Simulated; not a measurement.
# Cr8Ta4, r2SCAN: a self-consistent calculation at fixed positions

Program: an electronic-structure code (development build), plane waves with its own PAW datasets. The cell matches entry 1527318 of the Crystallography Open Database, at 0.991 times its volume per atom.

## Input

Lengths are in Å, energies in eV and positions fractional. Keys for the starting density, mixing and convergence are left out.

```yaml
crystal:
  lattice:
    - [4.90978169, 0.0, 0.0]
    - [-2.45489084, 4.25200054, 0.0]
    - [0.0, 0.0, 8.03708832]
  atoms:
    - { symbol: Cr, position: [0.833, 0.666, 0.25] }
    - { symbol: Cr, position: [0.167, 0.833, 0.75] }
    - { symbol: Cr, position: [0.334, 0.167, 0.25] }
    - { symbol: Cr, position: [0.167, 0.334, 0.75] }
    - { symbol: Cr, position: [0.833, 0.167, 0.25] }
    - { symbol: Cr, position: [0.666, 0.833, 0.75] }
    - { symbol: Ta, position: [0.3333, 0.6667, 0.063] }
    - { symbol: Ta, position: [0.6666, 0.3333, 0.563] }
    - { symbol: Ta, position: [0.3333, 0.6667, 0.437] }
    - { symbol: Ta, position: [0.6667, 0.3334, 0.937] }
    - { symbol: Cr, position: [0.0, 0.0, 0.0] }
    - { symbol: Cr, position: [0.0, 0.0, 0.5] }
kpoints:
  mp_grid: { grid: [4, 4, 3], shift: [0.0, 0.0, 0.0] }
magnetization:
  spin_polarized: false
scf:
  occupations: { method: fermi_dirac }
  lower_state_search: "off"
hamiltonian:
  pseudopotentials: { kind: paw }
  xc: r2scan
basis:
  ecutwfc: 500
```

## Result

- Free energy: -66838.2128 eV per cell, -5569.8511 eV per atom (its zero depends on the PAW datasets)
- Energy extrapolated to zero smearing: -66838.0444 eV per cell
- Valence electrons: 164
- k-points at the start of the run: 17
- Spin: not polarised

Electrons near each atom are the smooth valence density's integral over a sphere (radii in Å: Cr 1.40, Ta 1.40). The spheres may overlap, only waves up to 11 Å⁻¹ are summed, and the values aren't ionic charges.

| Atom | Electrons |
|---|---|
| Cr 1 | 13.96 |
| Cr 2 | 13.96 |
| Cr 3 | 13.96 |
| Cr 4 | 13.96 |
| Cr 5 | 13.96 |
| Cr 6 | 13.96 |
| Ta 7 | 11.19 |
| Ta 8 | 11.19 |
| Ta 9 | 11.19 |
| Ta 10 | 11.19 |
| Cr 11 | 13.96 |
| Cr 12 | 13.96 |

Long-wave Fourier components of the smooth valence density, as its integral over the cell times exp(-iG·r), in electrons:

| h k l | d, Å | Re | Im |
|---|---|---|---|
| 0 1 0 | 4.252 | 15.7 | 0.00 |
| 1 0 0 | 4.252 | 15.7 | 0.00 |
| 1 -1 0 | 4.252 | 15.7 | -0.01 |
| 0 0 2 | 4.019 | -19.8 | 0.00 |
| 0 1 1 | 3.758 | -7.67 | 0.00 |
| 0 1 -1 | 3.758 | 7.66 | 0.00 |
| 1 0 1 | 3.758 | 7.67 | 0.00 |
| 1 0 -1 | 3.758 | -7.66 | 0.00 |
| 1 -1 1 | 3.758 | -7.67 | 0.00 |
| 1 -1 -1 | 3.758 | 7.67 | 0.00 |
| 0 1 2 | 2.921 | 0.47 | 0.00 |
| 0 1 -2 | 2.921 | 0.48 | 0.00 |
| 1 0 2 | 2.921 | 0.47 | 0.00 |
| 1 0 -2 | 2.921 | 0.48 | 0.00 |

This state isn't known to be the ground state.
